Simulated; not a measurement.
# LaRu2Si2, r2SCAN: a self-consistent calculation at fixed positions

Program: an electronic-structure code (development build), plane waves with its own PAW datasets. The cell matches entry 1538187 of the Crystallography Open Database, at 1.028 times its volume per atom.

## Input

Lengths are in Å, energies in eV and positions fractional. Keys for the starting density, mixing and convergence are left out.

```yaml
crystal:
  lattice:
    - [0.0, 4.258206, 0.0]
    - [4.258206, 0.0, 0.0]
    - [2.129103, 2.129103, -5.02082]
  atoms:
    - { symbol: La, position: [0.0, 0.0, 0.0] }
    - { symbol: Ru, position: [0.75, 0.25, 0.5] }
    - { symbol: Ru, position: [0.25, 0.75, 0.5] }
    - { symbol: Si, position: [0.375, 0.375, 0.25] }
    - { symbol: Si, position: [0.625, 0.625, 0.75] }
kpoints:
  mp_grid: { grid: [5, 5, 4], shift: [0.0, 0.0, 0.0] }
magnetization:
  spin_polarized: false
scf:
  occupations: { method: tetrahedron }
  lower_state_search: "off"
hamiltonian:
  pseudopotentials: { kind: paw }
  xc: r2scan
basis:
  ecutwfc: 500
```

## Result

- Free energy: -19328.5743 eV per cell, -3865.7149 eV per atom (its zero depends on the PAW datasets)
- Valence electrons: 51
- k-points at the start of the run: 33
- Spin: not polarised

Electrons near each atom are the smooth valence density's integral over a sphere (radii in Å: La 1.40, Ru 1.40, Si 1.40). The spheres may overlap, only waves up to 11 Å⁻¹ are summed, and the values aren't ionic charges.

| Atom | Electrons |
|---|---|
| La 1 | 8.20 |
| Ru 2 | 15.28 |
| Ru 3 | 15.28 |
| Si 4 | 3.73 |
| Si 5 | 3.73 |

Long-wave Fourier components of the smooth valence density, as its integral over the cell times exp(-iG·r), in electrons:

| h k l | d, Å | Re | Im |
|---|---|---|---|
| 0 0 1 | 5.021 | -19.3 | 0.00 |
| 0 1 0 | 3.920 | 3.11 | 0.00 |
| 0 1 1 | 3.920 | 3.11 | 0.00 |
| 1 0 0 | 3.920 | 3.11 | 0.00 |
| 1 0 1 | 3.920 | 3.11 | 0.00 |
| 1 1 1 | 3.011 | -13.3 | 0.00 |
| 1 -1 0 | 3.011 | -13.3 | 0.00 |
| 0 1 2 | 2.631 | 4.05 | 0.00 |
| 0 1 -1 | 2.631 | 4.05 | 0.00 |
| 1 0 2 | 2.631 | 4.05 | 0.00 |
| 1 0 -1 | 2.631 | 4.05 | 0.00 |
| 1 1 0 | 2.582 | 19.5 | 0.00 |
| 1 1 2 | 2.582 | 19.5 | 0.00 |
| 1 -1 1 | 2.582 | 19.5 | 0.00 |

This state isn't known to be the ground state.
